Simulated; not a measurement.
# BaMg2Sm2Si2, r2SCAN: a self-consistent calculation at fixed positions

Program: an electronic-structure code (development build), plane waves with its own PAW datasets. The cell is a known structure type with other elements put in, at an estimated volume. It was generated, and needn't be a real material.

## Input

Lengths are in Å, energies in eV and positions fractional. Keys for the starting density, mixing and convergence are left out.

```yaml
crystal:
  lattice:
    - [2.48552034, 4.30504305, 0.0]
    - [-2.48552034, 4.30504305, 0.0]
    - [-2.48552034, 1.43501069, 9.42955865]
  atoms:
    - { symbol: Ba, position: [0.0, 0.0, 0.0] }
    - { symbol: Mg, position: [0.86439, 0.27122, 0.59317] }
    - { symbol: Mg, position: [0.13561, 0.72878, 0.40683] }
    - { symbol: Sm, position: [0.42941, 0.14118, 0.28823] }
    - { symbol: Sm, position: [0.57059, 0.85882, 0.71177] }
    - { symbol: Si, position: [0.7579, 0.4842, 0.2737] }
    - { symbol: Si, position: [0.2421, 0.5158, 0.7263] }
kpoints:
  mp_grid: { grid: [4, 5, 2], shift: [0.5, 0.0, 0.0] }
magnetization:
  spin_polarized: true
scf:
  occupations: { method: fermi_dirac, width: 0.138 }
hamiltonian:
  pseudopotentials: { kind: paw }
  xc: r2scan
basis:
  ecutwfc: 500
```

## Result

- Free energy: -27612.9213 eV per cell, -3944.7030 eV per atom (its zero depends on the PAW datasets)
- Energy extrapolated to zero smearing: -27612.6887 eV per cell
- Valence electrons: 70
- k-points at the start of the run: 20
- Spin: collinear
- Total spin moment of the cell: about 13.6 μB

Electrons near each atom are the smooth valence density's integral over a sphere (radii in Å: Ba 1.40, Mg 1.40, Sm 1.40, Si 1.40). The spheres may overlap, only waves up to 11 Å⁻¹ are summed, and the values aren't ionic charges. The spin moments are the program's own, from other spheres that don't overlap.

| Atom | Electrons | Spin moment, μB |
|---|---|---|
| Ba 1 | 7.34 | 0.19 |
| Mg 2 | 8.85 | 0.08 |
| Mg 3 | 8.85 | 0.08 |
| Sm 4 | 13.88 | 5.75 |
| Sm 5 | 13.88 | 5.75 |
| Si 6 | 3.20 | 0.01 |
| Si 7 | 3.20 | 0.01 |

Long-wave Fourier components of the smooth valence density, as its integral over the cell times exp(-iG·r), in electrons:

| h k l | d, Å | Re | Im |
|---|---|---|---|
| 0 0 1 | 9.430 | -15.3 | 0.00 |
| 0 0 2 | 4.715 | -13.7 | 0.00 |
| 0 1 1 | 4.256 | -4.15 | 0.00 |
| 1 0 0 | 4.256 | -4.16 | 0.00 |
| 1 1 0 | 4.256 | -4.16 | 0.00 |
| 0 1 0 | 4.119 | 13.0 | 0.00 |
| 1 0 -1 | 4.119 | 13.0 | 0.00 |
| 1 1 1 | 4.119 | 13.0 | 0.00 |
| 0 1 2 | 3.677 | -10.8 | 0.00 |
| 1 0 1 | 3.677 | -10.8 | 0.00 |
| 1 1 -1 | 3.677 | -10.8 | 0.00 |
| 0 1 -1 | 3.426 | 10.1 | 0.00 |
| 1 0 -2 | 3.426 | 10.1 | 0.00 |
| 1 1 2 | 3.426 | 10.1 | 0.00 |

This state isn't known to be the ground state. An open f shell has many self-consistent states, and a run often ends in a higher one.
